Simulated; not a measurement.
# NaSn2As2, r2SCAN with spin-orbit coupling: a self-consistent calculation at fixed positions

Program: an electronic-structure code (development build), plane waves with its own PAW datasets. The cell is strained, with displaced atoms. It was generated, and needn't be a real material.

## Input

Lengths are in Å, energies in eV and positions fractional. Keys for the starting density, mixing and convergence are left out.

```yaml
crystal:
  lattice:
    - [3.924969, -0.080351, -0.066161]
    - [-2.032071, 3.562116, 0.008834]
    - [-2.137517, 1.149898, 9.255496]
  atoms:
    - { symbol: Na, position: [0.005299, 0.984546, 0.000555] }
    - { symbol: Sn, position: [0.216173, 0.797329, 0.626033] }
    - { symbol: Sn, position: [0.792463, 0.212257, 0.371961] }
    - { symbol: As, position: [0.390619, 0.583555, 0.215624] }
    - { symbol: As, position: [0.612937, 0.420826, 0.781686] }
kpoints:
  mp_grid: { grid: [5, 5, 2], shift: [0.5, 0.0, 0.0] }
magnetization:
  noncollinear: true
  spin_orbit: true
scf:
  occupations: { method: fermi_dirac }
hamiltonian:
  pseudopotentials: { kind: paw_fr }
  xc: r2scan
basis:
  ecutwfc: 500
```

## Result

- Free energy: -23270.0986 eV per cell, -4654.0197 eV per atom (its zero depends on the PAW datasets)
- Energy extrapolated to zero smearing: -23270.0740 eV per cell
- Valence electrons: 67
- k-points at the start of the run: 26
- Spin: spinor wavefunctions, with every site's spin moment under 0.01 μB

Electrons near each atom are the smooth valence density's integral over a sphere (radii in Å: Na 1.40, Sn 1.40, As 1.40). The spheres may overlap, only waves up to 11 Å⁻¹ are summed, and the values aren't ionic charges.

| Atom | Electrons |
|---|---|
| Na 1 | 8.25 |
| Sn 2 | 12.20 |
| Sn 3 | 12.20 |
| As 4 | 14.07 |
| As 5 | 14.07 |

Long-wave Fourier components of the smooth valence density, as the integral over the cell of the density times exp(-iG·r), in electrons:

| h k l | d, Å | Re | Im |
|---|---|---|---|
| 0 0 1 | 9.226 | -3.74 | -0.10 |
| 0 0 2 | 4.613 | -15.7 | -0.45 |
| 0 1 0 | 3.498 | -7.51 | 0.81 |
| 1 -1 -1 | 3.468 | -6.87 | -0.80 |
| 0 1 1 | 3.399 | -2.29 | 0.99 |
| 1 -1 0 | 3.362 | -1.06 | -0.93 |
| 1 0 0 | 3.329 | -5.39 | -0.16 |
| 1 0 -1 | 3.300 | 1.89 | 0.10 |
| 0 1 -1 | 3.156 | 1.53 | 0.68 |
| 1 -1 -2 | 3.142 | 0.67 | -0.71 |
| 0 0 3 | 3.075 | 6.84 | -0.14 |
| 1 0 1 | 2.986 | -0.62 | -0.38 |
| 0 1 2 | 2.950 | 41.8 | 0.39 |
| 1 0 -2 | 2.924 | 40.9 | -1.31 |

This state isn't known to be the ground state.
